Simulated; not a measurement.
# ZnGaCuS4, PBE: a self-consistent calculation at fixed positions

Program: an electronic-structure code (development build), plane waves with its own PAW datasets. The cell is a crystal's, with a point defect. It was generated, and needn't be a real material.

## Input

Lengths are in Å, energies in eV and positions fractional. Keys for the starting density, mixing and convergence are left out.

```yaml
crystal:
  lattice:
    - [0.040243, 5.23438, -0.001096]
    - [5.294975, 0.040243, -0.004681]
    - [2.67223, 2.638393, -5.201507]
  atoms:
    - { symbol: Zn, position: [0.739077, 0.253602, 0.503121] }
    - { symbol: Ga, position: [0.985247, 0.010145, 0.00824] }
    - { symbol: Cu, position: [0.492949, 0.496322, 0.003593] }
    - { symbol: S, position: [0.629218, 0.632809, 0.245917] }
    - { symbol: S, position: [0.374385, 0.872757, 0.75165] }
    - { symbol: S, position: [0.118277, 0.126032, 0.255331] }
    - { symbol: S, position: [0.886086, 0.38714, 0.736721] }
kpoints:
  mp_grid: { grid: [4, 4, 4], shift: [0.5, 0.5, 0.0] }
magnetization:
  spin_polarized: false
scf:
  occupations: { method: fermi_dirac }
  lower_state_search: "off"
hamiltonian:
  pseudopotentials: { kind: paw }
  xc: pbe
basis:
  ecutwfc: 420
```

## Result

- Free energy: -17337.9323 eV per cell, -2476.8475 eV per atom (its zero depends on the PAW datasets)
- Energy extrapolated to zero smearing: -17337.8321 eV per cell
- Valence electrons: 68
- k-points at the start of the run: 32
- Spin: not polarised

Electrons near each atom are the smooth valence density's integral over a sphere (radii in Å: Zn 1.40, Ga 1.40, Cu 1.40, S 1.32). The spheres may overlap, only waves up to 11 Å⁻¹ are summed, and the values aren't ionic charges.

| Atom | Electrons |
|---|---|
| Zn 1 | 11.72 |
| Ga 2 | 12.39 |
| Cu 3 | 18.74 |
| S 4 | 5.38 |
| S 5 | 5.33 |
| S 6 | 5.36 |
| S 7 | 5.34 |

Long-wave Fourier components of the smooth valence density, as its integral over the cell times exp(-iG·r), in electrons:

| h k l | d, Å | Re | Im |
|---|---|---|---|
| 0 0 1 | 5.199 | 17.5 | -0.76 |
| 0 1 1 | 4.721 | -5.61 | 8.85 |
| 0 1 0 | 4.715 | -6.31 | -10.7 |
| 1 0 1 | 4.676 | -5.48 | -10.0 |
| 1 0 0 | 4.674 | -6.22 | 10.2 |
| 1 1 1 | 3.751 | 16.3 | 0.21 |
| 1 -1 0 | 3.694 | 16.2 | 1.31 |
| 1 1 2 | 3.044 | 32.2 | 10.4 |
| 1 1 0 | 3.040 | 31.7 | -9.04 |
| 1 -1 -1 | 3.013 | 31.7 | 13.9 |
| 1 -1 1 | 3.010 | 32.3 | -8.99 |
| 0 1 2 | 2.902 | -6.08 | -9.03 |
| 0 1 -1 | 2.897 | -5.25 | 7.87 |
| 1 0 2 | 2.890 | -5.40 | 7.95 |

This state isn't known to be the ground state.
